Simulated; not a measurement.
# Te2Th2O2, PBE: a self-consistent calculation at fixed positions

Program: an electronic-structure code (development build), plane waves with its own PAW datasets. The cell is a known structure type with other elements put in, at an estimated volume, with no exact symmetry. It was generated, and needn't be a real material.

## Input

Lengths are in Å, energies in eV and positions fractional. Keys for the starting density, mixing and convergence are left out.

```yaml
crystal:
  lattice:
    - [4.12428794, -0.0284402, -0.02098113]
    - [-0.0284402, 4.12070085, -0.06865589]
    - [-0.03841558, -0.12570397, 7.49956353]
  atoms:
    - { symbol: Te, position: [0.252229, 0.300341, 0.615955], spin: 0.1667 }
    - { symbol: Te, position: [0.725103, 0.762645, 0.351481], spin: 0.1667 }
    - { symbol: Th, position: [0.186736, 0.231881, 0.132318], spin: 0.1667 }
    - { symbol: Th, position: [0.736037, 0.708892, 0.804371], spin: 0.1667 }
    - { symbol: O, position: [0.772161, 0.299518, 0.979569], spin: 0.1667 }
    - { symbol: O, position: [0.192074, 0.773108, 0.990296], spin: 0.1667 }
kpoints:
  mp_grid: { grid: [5, 5, 3], shift: [0.5, 0.5, 0.5] }
magnetization:
  spin_polarized: true
scf:
  occupations: { method: fermi_dirac, width: 0.0565 }
hamiltonian:
  pseudopotentials: { kind: paw }
  xc: pbe
basis:
  ecutwfc: 420
total_charge: -1.0
```

## Result

- Free energy: -41556.2069 eV per cell, -6926.0345 eV per atom (its zero depends on the PAW datasets)
- Energy extrapolated to zero smearing: -41556.1877 eV per cell
- Valence electrons: 69
- k-points at the start of the run: 38
- Spin: collinear, with every site's spin moment under 0.01 μB

Electrons near each atom are the smooth valence density's integral over a sphere (radii in Å: Te 1.40, Th 1.40, O 0.95). The spheres may overlap, only waves up to 11 Å⁻¹ are summed, and the values aren't ionic charges.

| Atom | Electrons |
|---|---|
| Te 1 | 14.39 |
| Te 2 | 14.32 |
| Th 3 | 8.92 |
| Th 4 | 8.82 |
| O 5 | 5.86 |
| O 6 | 5.81 |

Long-wave Fourier components of the smooth valence density, as its integral over the cell times exp(-iG·r), in electrons:

| h k l | d, Å | Re | Im |
|---|---|---|---|
| 0 0 1 | 7.496 | 1.73 | 1.07 |
| 1 0 0 | 4.124 | 2.49 | 0.60 |
| 0 1 0 | 4.119 | -4.51 | 0.58 |
| 0 0 2 | 3.748 | 2.74 | -0.65 |
| 0 1 -1 | 3.662 | -5.99 | 4.59 |
| 1 0 -1 | 3.629 | -2.10 | 0.94 |
| 1 0 1 | 3.597 | 11.8 | -0.13 |
| 0 1 1 | 3.560 | 8.41 | -5.22 |
| 1 -1 0 | 2.935 | 16.8 | 2.37 |
| 1 1 0 | 2.894 | -15.9 | -1.74 |
| 0 1 -2 | 2.820 | 21.4 | -7.77 |
| 1 0 -2 | 2.788 | 25.5 | -3.39 |
| 1 0 2 | 2.759 | -19.9 | -7.88 |
| 1 -1 1 | 2.748 | -14.6 | -6.81 |

This state isn't known to be the ground state.
